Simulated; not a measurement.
# B2Mo, r2SCAN: a self-consistent calculation at fixed positions

Program: an electronic-structure code (development build), plane waves with its own PAW datasets. The cell matches entry 1510765 of the Crystallography Open Database, at 0.980 times its volume per atom.

## Input

Lengths are in Å, energies in eV and positions fractional. Keys for the starting density, mixing and convergence are left out.

```yaml
crystal:
  lattice:
    - [2.984393, 0.0, 0.0]
    - [-1.492197, 2.584561, 0.0]
    - [0.0, 0.0, 3.151147]
  atoms:
    - { symbol: B, position: [0.3333, 0.6667, 0.5] }
    - { symbol: B, position: [0.6666, 0.3333, 0.5] }
    - { symbol: Mo, position: [0.0, 0.0, 0.0] }
kpoints:
  mp_grid: { grid: [7, 7, 6], shift: [0.0, 0.0, 0.0] }
magnetization:
  spin_polarized: false
scf:
  occupations: { method: fermi_dirac }
  lower_state_search: "off"
hamiltonian:
  pseudopotentials: { kind: paw }
  xc: r2scan
basis:
  ecutwfc: 500
```

## Result

- Free energy: -5281.4001 eV per cell, -1760.4667 eV per atom (its zero depends on the PAW datasets)
- Energy extrapolated to zero smearing: -5281.3823 eV per cell
- Valence electrons: 20
- k-points at the start of the run: 64
- Spin: not polarised

Electrons near each atom are the smooth valence density's integral over a sphere (radii in Å: B 1.15, Mo 1.40). The spheres may overlap, only waves up to 11 Å⁻¹ are summed, and the values aren't ionic charges.

| Atom | Electrons |
|---|---|
| B 1 | 3.71 |
| B 2 | 3.71 |
| Mo 3 | 13.31 |

Long-wave Fourier components of the smooth valence density, as its integral over the cell times exp(-iG·r), in electrons:

| h k l | d, Å | Re | Im |
|---|---|---|---|
| 0 0 1 | 3.151 | 5.11 | 0.00 |
| 0 1 0 | 2.585 | 5.37 | 0.00 |
| 1 0 0 | 2.585 | 5.37 | 0.00 |
| 1 -1 0 | 2.585 | 5.37 | 0.00 |
| 0 1 1 | 1.998 | 4.87 | 0.00 |
| 0 1 -1 | 1.998 | 4.87 | 0.00 |
| 1 0 1 | 1.998 | 4.87 | 0.00 |
| 1 0 -1 | 1.998 | 4.87 | 0.00 |
| 1 -1 1 | 1.998 | 4.87 | 0.00 |
| 1 -1 -1 | 1.998 | 4.87 | 0.00 |
| 0 0 2 | 1.576 | 2.78 | 0.00 |
| 1 1 0 | 1.492 | 2.20 | 0.00 |
| 1 -2 0 | 1.492 | 2.20 | 0.00 |
| 2 -1 0 | 1.492 | 2.20 | 0.00 |

This state isn't known to be the ground state.
